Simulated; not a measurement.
# CdTlSe2, a composed functional: a self-consistent calculation at fixed positions

Program: an electronic-structure code (development build), plane waves with its own PAW datasets. The cell is a known structure type with other elements put in, at an estimated volume, with no exact symmetry. It was generated, and needn't be a real material.

## Input

Lengths are in Å, energies in eV and positions fractional. Keys for the starting density, mixing and convergence are left out.

```yaml
crystal:
  lattice:
    - [1.89459701, 3.27869306, 0.01007271]
    - [-1.91557891, 3.29080679, 0.00819718]
    - [0.00350434, 0.01970613, 7.13990152]
  atoms:
    - { symbol: Cd, position: [0.068657, 0.991756, 0.003568] }
    - { symbol: Tl, position: [0.046985, 0.963444, 0.49791] }
    - { symbol: Se, position: [0.355852, 0.340688, 0.256649] }
    - { symbol: Se, position: [0.669416, 0.678895, 0.763557] }
kpoints:
  mp_grid: { grid: [6, 5, 3], shift: [0.0, 0.0, 0.0] }
magnetization:
  spin_polarized: false
scf:
  occupations: { method: fermi_dirac }
  lower_state_search: "off"
hamiltonian:
  pseudopotentials: { kind: paw }
  xc: { exchange: { rpw86: 0.73, b88: 0.27 }, correlation: pbe }
basis:
  ecutwfc: 420
```

## Result

- Free energy: -30803.4828 eV per cell, -7700.8707 eV per atom (its zero depends on the PAW datasets)
- Energy extrapolated to zero smearing: -30803.4650 eV per cell
- Valence electrons: 65
- k-points at the start of the run: 46
- Spin: not polarised

Electrons near each atom are the smooth valence density's integral over a sphere (radii in Å: Cd 1.40, Tl 1.40, Se 1.40). The spheres may overlap, only waves up to 11 Å⁻¹ are summed, and the values aren't ionic charges.

| Atom | Electrons |
|---|---|
| Cd 1 | 18.70 |
| Tl 2 | 11.33 |
| Se 3 | 15.11 |
| Se 4 | 15.09 |

Long-wave Fourier components of the smooth valence density, as its integral over the cell times exp(-iG·r), in electrons:

| h k l | d, Å | Re | Im |
|---|---|---|---|
| 0 0 1 | 7.140 | 7.66 | -0.58 |
| 0 0 2 | 3.570 | -1.02 | 2.61 |
| 0 1 0 | 3.305 | 10.4 | 3.14 |
| 1 0 0 | 3.287 | 7.46 | -7.12 |
| 1 1 0 | 3.285 | 10.3 | -4.28 |
| 0 1 1 | 3.002 | -12.4 | 1.16 |
| 0 1 -1 | 2.997 | 25.5 | -0.44 |
| 1 1 1 | 2.990 | 24.2 | -8.76 |
| 1 0 1 | 2.990 | -12.8 | -1.37 |
| 1 0 -1 | 2.982 | 23.6 | -3.52 |
| 1 1 -1 | 2.978 | -13.7 | -2.64 |
| 0 1 2 | 2.428 | 24.7 | -0.12 |
| 1 1 2 | 2.424 | 24.5 | -7.35 |
| 0 1 -2 | 2.423 | 26.2 | 2.81 |

This state isn't known to be the ground state.
